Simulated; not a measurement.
# Fe2Pt4S8, a composed functional: a self-consistent calculation at fixed positions

Program: an electronic-structure code (development build), plane waves with its own PAW datasets. The cell is a known structure type with other elements put in, at an estimated volume. It was generated, and needn't be a real material.

## Input

Lengths are in Å, energies in eV and positions fractional. Keys for the starting density, mixing and convergence are left out.

```yaml
crystal:
  lattice:
    - [0.0, 5.047876, 5.047876]
    - [5.047876, 0.0, 5.047876]
    - [5.047876, 5.047876, 0.0]
  atoms:
    - { symbol: Fe, position: [0.0, 0.0, 0.0] }
    - { symbol: Fe, position: [0.25, 0.25, 0.25] }
    - { symbol: Pt, position: [0.625, 0.625, 0.625] }
    - { symbol: Pt, position: [0.125, 0.625, 0.625] }
    - { symbol: Pt, position: [0.625, 0.625, 0.125] }
    - { symbol: Pt, position: [0.625, 0.125, 0.625] }
    - { symbol: S, position: [0.384, 0.384, 0.384] }
    - { symbol: S, position: [0.402, 0.866, 0.866] }
    - { symbol: S, position: [0.384, 0.384, 0.848] }
    - { symbol: S, position: [0.866, 0.402, 0.866] }
    - { symbol: S, position: [0.848, 0.384, 0.384] }
    - { symbol: S, position: [0.866, 0.866, 0.866] }
    - { symbol: S, position: [0.384, 0.848, 0.384] }
    - { symbol: S, position: [0.866, 0.866, 0.402] }
kpoints:
  mp_grid: { grid: [3, 3, 3], shift: [0.0, 0.0, 0.0] }
magnetization:
  spin_polarized: false
scf:
  occupations: { method: fermi_dirac }
  lower_state_search: "off"
hamiltonian:
  pseudopotentials: { kind: paw }
  xc: { exchange: rpw86, correlation: lyp }
basis:
  ecutwfc: 420
```

## Result

- Free energy: -66702.8122 eV per cell, -4764.4866 eV per atom (its zero depends on the PAW datasets)
- Energy extrapolated to zero smearing: -66702.6219 eV per cell
- Valence electrons: 152
- k-points at the start of the run: 4
- Spin: not polarised

Electrons near each atom are the smooth valence density's integral over a sphere (radii in Å: Fe 1.40, Pt 1.40, S 1.32). The spheres may overlap, only waves up to 11 Å⁻¹ are summed, and the values aren't ionic charges.

| Atom | Electrons |
|---|---|
| Fe 1 | 15.58 |
| Fe 2 | 15.58 |
| Pt 3 | 17.12 |
| Pt 4 | 17.12 |
| Pt 5 | 17.12 |
| Pt 6 | 17.12 |
| S 7 | 5.48 |
| S 8 | 5.48 |
| S 9 | 5.48 |
| S 10 | 5.48 |
| S 11 | 5.48 |
| S 12 | 5.48 |
| S 13 | 5.48 |
| S 14 | 5.48 |

Long-wave Fourier components of the smooth valence density, as its integral over the cell times exp(-iG·r), in electrons:

| h k l | d, Å | Re | Im |
|---|---|---|---|
| 0 0 1 | 5.829 | -9.72 | 9.72 |
| 0 1 0 | 5.829 | -9.72 | 9.72 |
| 1 0 0 | 5.829 | -9.72 | 9.72 |
| 1 1 1 | 5.829 | -9.72 | -9.72 |
| 0 1 -1 | 3.569 | 25.2 | 0.00 |
| 1 0 -1 | 3.569 | 25.2 | 0.00 |
| 1 1 2 | 3.569 | 25.2 | 0.00 |
| 1 2 1 | 3.569 | 25.2 | 0.00 |
| 1 -1 0 | 3.569 | 25.2 | 0.00 |
| 2 1 1 | 3.569 | 25.2 | 0.00 |
| 0 1 2 | 3.044 | 26.6 | 26.6 |
| 0 2 1 | 3.044 | 26.6 | 26.6 |
| 1 0 2 | 3.044 | 26.6 | 26.6 |
| 1 1 -1 | 3.044 | 26.6 | -26.6 |

This state isn't known to be the ground state.
